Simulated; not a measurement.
# Sn3Ni3Li3, RPBE: a self-consistent calculation at fixed positions

Program: an electronic-structure code (development build), plane waves with its own PAW datasets. The cell is a known structure type with other elements put in, then strained and with its atoms displaced. It was generated, and needn't be a real material.

## Input

Lengths are in Å, energies in eV and positions fractional. Keys for the starting density, mixing and convergence are left out.

```yaml
crystal:
  lattice:
    - [2.208024, 3.920261, -0.041418]
    - [-2.183627, 3.906175, -0.032612]
    - [-0.019279, -0.09358, 9.640591]
  atoms:
    - { symbol: Sn, position: [0.971472, 0.109799, 0.992011] }
    - { symbol: Ni, position: [0.960145, 0.034625, 0.287709] }
    - { symbol: Ni, position: [0.938433, 0.015857, 0.694195] }
    - { symbol: Li, position: [0.350553, 0.267415, 0.52588] }
    - { symbol: Ni, position: [0.718187, 0.709735, 0.006084] }
    - { symbol: Li, position: [0.373134, 0.268685, 0.155092] }
    - { symbol: Li, position: [0.416308, 0.385582, 0.833417] }
    - { symbol: Sn, position: [0.637726, 0.719519, 0.36582] }
    - { symbol: Sn, position: [0.711094, 0.620665, 0.589606] }
kpoints:
  mp_grid: { grid: [5, 5, 2], shift: [0.0, 0.0, 0.5] }
magnetization:
  spin_polarized: false
scf:
  occupations: { method: fermi_dirac }
  lower_state_search: "off"
hamiltonian:
  pseudopotentials: { kind: paw }
  xc: rpbe
basis:
  ecutwfc: 420
```

## Result

- Free energy: -36245.6451 eV per cell, -4027.2939 eV per atom (its zero depends on the PAW datasets)
- Energy extrapolated to zero smearing: -36245.5497 eV per cell
- Valence electrons: 105
- k-points at the start of the run: 25
- Spin: not polarised

Electrons near each atom are the smooth valence density's integral over a sphere (radii in Å: Sn 1.40, Ni 1.38, Li 1.40). The spheres may overlap, only waves up to 11 Å⁻¹ are summed, and the values aren't ionic charges.

| Atom | Electrons |
|---|---|
| Sn 1 | 12.37 |
| Ni 2 | 17.35 |
| Ni 3 | 17.37 |
| Li 4 | 2.94 |
| Ni 5 | 17.51 |
| Li 6 | 2.76 |
| Li 7 | 2.71 |
| Sn 8 | 12.67 |
| Sn 9 | 12.73 |

Long-wave Fourier components of the smooth valence density, as its integral over the cell times exp(-iG·r), in electrons:

| h k l | d, Å | Re | Im |
|---|---|---|---|
| 0 0 1 | 9.639 | 0.85 | -2.81 |
| 0 0 2 | 4.820 | 4.11 | -3.07 |
| 1 1 0 | 3.913 | 11.4 | -17.9 |
| 1 0 0 | 3.840 | 21.9 | 38.7 |
| 0 1 0 | 3.820 | 22.4 | 14.3 |
| 1 1 -1 | 3.650 | 0.77 | -3.44 |
| 1 1 1 | 3.601 | -9.63 | 2.89 |
| 1 0 -1 | 3.583 | 4.55 | -1.09 |
| 0 1 -1 | 3.558 | -1.10 | 1.40 |
| 1 0 1 | 3.552 | 2.82 | 3.47 |
| 0 1 1 | 3.544 | 3.62 | -4.92 |
| 0 0 3 | 3.213 | 46.4 | 7.49 |
| 1 1 -2 | 3.067 | -32.2 | -16.1 |
| 1 0 -2 | 3.022 | -18.8 | 14.5 |

This state isn't known to be the ground state.
